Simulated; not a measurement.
# HoCdAg5Br5, PBE: a self-consistent calculation at fixed positions

Program: an electronic-structure code (development build), plane waves with its own PAW datasets. The cell is a stack of two films. It was generated, and needn't be a real material.

## Input

Lengths are in Å, energies in eV and positions fractional. Keys for the starting density, mixing and convergence are left out.

```yaml
crystal:
  lattice:
    - [3.900078, -0.0079, 0.038681]
    - [-0.0079, 3.825989, -0.061219]
    - [0.192474, -0.304623, 19.290378]
  atoms:
    - { symbol: Ho, position: [0.884328, 0.009131, 0.129356] }
    - { symbol: Cd, position: [0.386903, 0.536113, 0.044135] }
    - { symbol: Ag, position: [0.038691, 0.547293, 0.25332] }
    - { symbol: Ag, position: [0.51708, 0.03636, 0.415443] }
    - { symbol: Ag, position: [0.968628, 0.552506, 0.589971] }
    - { symbol: Ag, position: [0.48849, 0.064463, 0.748311] }
    - { symbol: Ag, position: [0.999315, 0.55675, 0.907914] }
    - { symbol: Br, position: [0.470179, 0.0542, 0.248132] }
    - { symbol: Br, position: [0.987272, 0.560944, 0.42428] }
    - { symbol: Br, position: [0.476468, 0.065192, 0.588077] }
    - { symbol: Br, position: [0.97116, 0.59617, 0.748665] }
    - { symbol: Br, position: [0.457061, 0.062781, 0.909537] }
kpoints:
  mp_grid: { grid: [5, 5, 1], shift: [0.5, 0.0, 0.5] }
magnetization:
  spin_polarized: false
scf:
  occupations: { method: fermi_dirac }
  lower_state_search: "off"
hamiltonian:
  pseudopotentials: { kind: paw }
  xc: pbe
basis:
  ecutwfc: 420
```

## Result

- Free energy: -71442.4214 eV per cell, -5953.5351 eV per atom (its zero depends on the PAW datasets)
- Energy extrapolated to zero smearing: -71442.0499 eV per cell
- Valence electrons: 171
- k-points at the start of the run: 13
- Spin: not polarised

Electrons near each atom are the smooth valence density's integral over a sphere (radii in Å: Ho 1.40, Cd 1.40, Ag 1.40, Br 1.40). The spheres may overlap, only waves up to 11 Å⁻¹ are summed, and the values aren't ionic charges.

| Atom | Electrons |
|---|---|
| Ho 1 | 18.98 |
| Cd 2 | 18.74 |
| Ag 3 | 18.11 |
| Ag 4 | 17.94 |
| Ag 5 | 17.94 |
| Ag 6 | 17.96 |
| Ag 7 | 17.99 |
| Br 8 | 6.23 |
| Br 9 | 6.12 |
| Br 10 | 6.13 |
| Br 11 | 6.14 |
| Br 12 | 6.14 |

Long-wave Fourier components of the smooth valence density, as its integral over the cell times exp(-iG·r), in electrons:

| h k l | d, Å | Re | Im |
|---|---|---|---|
| 0 0 1 | 19.280 | 10.2 | -5.46 |
| 0 0 2 | 9.640 | -0.76 | -8.46 |
| 0 0 3 | 6.427 | -1.85 | -2.95 |
| 0 0 4 | 4.820 | -5.02 | 4.05 |
| 1 0 0 | 3.900 | 10.3 | -1.12 |
| 0 0 5 | 3.856 | 6.69 | -1.45 |
| 1 0 1 | 3.837 | 6.93 | -16.0 |
| 0 1 0 | 3.825 | -9.16 | 6.96 |
| 1 0 -1 | 3.808 | 4.64 | 2.27 |
| 0 1 -1 | 3.774 | -14.3 | 7.74 |
| 0 1 1 | 3.729 | -10.1 | 1.28 |
| 1 0 2 | 3.640 | 0.15 | -16.3 |
| 0 1 -2 | 3.594 | -18.4 | 4.34 |
| 1 0 -2 | 3.590 | -12.4 | 10.2 |

This state isn't known to be the ground state.
